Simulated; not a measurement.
# As4Eu2Mn4, PBE: a self-consistent calculation at fixed positions

Program: an electronic-structure code (development build), plane waves with its own PAW datasets. The cell is disordered. It was generated, and needn't be a real material.

## Input

Lengths are in Å, energies in eV and positions fractional. Keys for the starting density, mixing and convergence are left out.

```yaml
crystal:
  lattice:
    - [5.33367, 0.687643, 1.552354]
    - [0.011854, 6.819406, 0.306417]
    - [0.329581, 0.016467, 6.826814]
  atoms:
    - { symbol: As, position: [0.663372, 0.465832, 0.16807] }
    - { symbol: As, position: [0.403565, 0.197462, 0.443117] }
    - { symbol: As, position: [0.555521, 0.470714, 0.605215] }
    - { symbol: As, position: [0.026352, 0.190016, 0.081935] }
    - { symbol: Eu, position: [0.098928, 0.57462, 0.329235] }
    - { symbol: Eu, position: [0.538611, 0.948614, 0.04665] }
    - { symbol: Mn, position: [0.912458, 0.160156, 0.488975] }
    - { symbol: Mn, position: [0.616574, 0.854535, 0.569385] }
    - { symbol: Mn, position: [0.112112, 0.95234, 0.767685] }
    - { symbol: Mn, position: [0.080503, 0.551628, 0.867016] }
kpoints:
  mp_grid: { grid: [4, 3, 3], shift: [0.0, 0.5, 0.5] }
magnetization:
  spin_polarized: false
scf:
  occupations: { method: fermi_dirac }
  lower_state_search: "off"
hamiltonian:
  pseudopotentials: { kind: paw }
  xc: pbe
basis:
  ecutwfc: 420
```

## Result

- Free energy: -52533.3198 eV per cell, -5253.3320 eV per atom (its zero depends on the PAW datasets)
- Energy extrapolated to zero smearing: -52532.2251 eV per cell
- Valence electrons: 154
- k-points at the start of the run: 19
- Spin: not polarised

Electrons near each atom are the smooth valence density's integral over a sphere (radii in Å: As 1.40, Eu 1.40, Mn 1.40). The spheres may overlap, only waves up to 11 Å⁻¹ are summed, and the values aren't ionic charges.

| Atom | Electrons |
|---|---|
| As 1 | 13.99 |
| As 2 | 13.99 |
| As 3 | 13.93 |
| As 4 | 14.01 |
| Eu 5 | 14.73 |
| Eu 6 | 14.66 |
| Mn 7 | 14.15 |
| Mn 8 | 14.09 |
| Mn 9 | 14.06 |
| Mn 10 | 14.02 |

Long-wave Fourier components of the smooth valence density, as its integral over the cell times exp(-iG·r), in electrons:

| h k l | d, Å | Re | Im |
|---|---|---|---|
| 0 1 0 | 6.762 | -0.56 | -11.9 |
| 0 0 1 | 6.468 | -13.3 | -3.21 |
| 1 0 0 | 5.253 | 4.17 | 2.13 |
| 1 0 1 | 4.921 | 22.9 | -2.69 |
| 0 1 1 | 4.682 | -15.7 | 19.3 |
| 0 1 -1 | 4.666 | 16.7 | -4.66 |
| 1 1 0 | 4.434 | -3.22 | -8.86 |
| 1 1 1 | 4.234 | -9.06 | -2.73 |
| 1 -1 0 | 3.912 | -2.64 | 5.81 |
| 1 -1 1 | 3.765 | -12.9 | 10.7 |
| 1 0 -1 | 3.558 | 8.04 | -9.19 |
| 0 2 0 | 3.381 | 28.8 | -7.58 |
| 1 1 -1 | 3.266 | -4.22 | -19.4 |
| 1 0 2 | 3.259 | 13.1 | 44.7 |

This state isn't known to be the ground state.
